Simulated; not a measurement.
# B4Br2C4, r2SCAN: a self-consistent calculation at fixed positions

Program: an electronic-structure code (development build), plane waves with its own PAW datasets. The cell is a known structure type with other elements put in, at an estimated volume. It was generated, and needn't be a real material.

## Input

Lengths are in Å, energies in eV and positions fractional. Keys for the starting density, mixing and convergence are left out.

```yaml
crystal:
  lattice:
    - [5.46674, 0.0, 0.0]
    - [0.0, 5.46674, 0.0]
    - [0.0, 0.0, 3.565774]
  atoms:
    - { symbol: B, position: [0.3626, 0.8626, 0.5] }
    - { symbol: B, position: [0.1374, 0.3626, 0.5] }
    - { symbol: B, position: [0.6374, 0.1374, 0.5] }
    - { symbol: B, position: [0.8626, 0.6374, 0.5] }
    - { symbol: Br, position: [0.0, 0.0, 0.0] }
    - { symbol: Br, position: [0.5, 0.5, 0.0] }
    - { symbol: C, position: [0.1611, 0.6611, 0.5] }
    - { symbol: C, position: [0.3389, 0.1611, 0.5] }
    - { symbol: C, position: [0.8389, 0.3389, 0.5] }
    - { symbol: C, position: [0.6611, 0.8389, 0.5] }
kpoints:
  mp_grid: { grid: [4, 4, 5], shift: [0.0, 0.0, 0.5] }
magnetization:
  spin_polarized: false
scf:
  occupations: { method: gaussian, width: 0.0995 }
  lower_state_search: "off"
hamiltonian:
  pseudopotentials: { kind: paw }
  xc: r2scan
basis:
  ecutwfc: 500
```

## Result

- Free energy: -7207.7714 eV per cell, -720.7771 eV per atom (its zero depends on the PAW datasets)
- Energy extrapolated to zero smearing: -7207.7607 eV per cell
- Valence electrons: 42
- k-points at the start of the run: 18
- Spin: not polarised

Electrons near each atom are the smooth valence density's integral over a sphere (radii in Å: B 1.15, Br 1.40, C 1.06). The spheres may overlap, only waves up to 11 Å⁻¹ are summed, and the values aren't ionic charges.

| Atom | Electrons |
|---|---|
| B 1 | 3.50 |
| B 2 | 3.50 |
| B 3 | 3.50 |
| B 4 | 3.50 |
| Br 5 | 6.02 |
| Br 6 | 6.02 |
| C 7 | 4.08 |
| C 8 | 4.08 |
| C 9 | 4.08 |
| C 10 | 4.08 |

Long-wave Fourier components of the smooth valence density, as its integral over the cell times exp(-iG·r), in electrons:

| h k l | d, Å | Re | Im |
|---|---|---|---|
| 1 1 0 | 3.866 | 1.80 | 0.00 |
| 1 -1 0 | 3.866 | 1.80 | 0.00 |
| 0 0 1 | 3.566 | -10.6 | 0.00 |
| 0 2 0 | 2.733 | 0.34 | 0.00 |
| 2 0 0 | 2.733 | 0.34 | 0.00 |
| 1 1 1 | 2.621 | 8.28 | 0.00 |
| 1 1 -1 | 2.621 | 8.28 | 0.00 |
| 1 -1 1 | 2.621 | 8.28 | 0.00 |
| 1 -1 -1 | 2.621 | 8.28 | 0.00 |
| 1 2 0 | 2.445 | -2.90 | 0.00 |
| 1 -2 0 | 2.445 | 2.90 | 0.00 |
| 2 1 0 | 2.445 | 2.90 | 0.00 |
| 2 -1 0 | 2.445 | -2.90 | 0.00 |
| 0 2 1 | 2.169 | 5.34 | 0.00 |

This state isn't known to be the ground state.
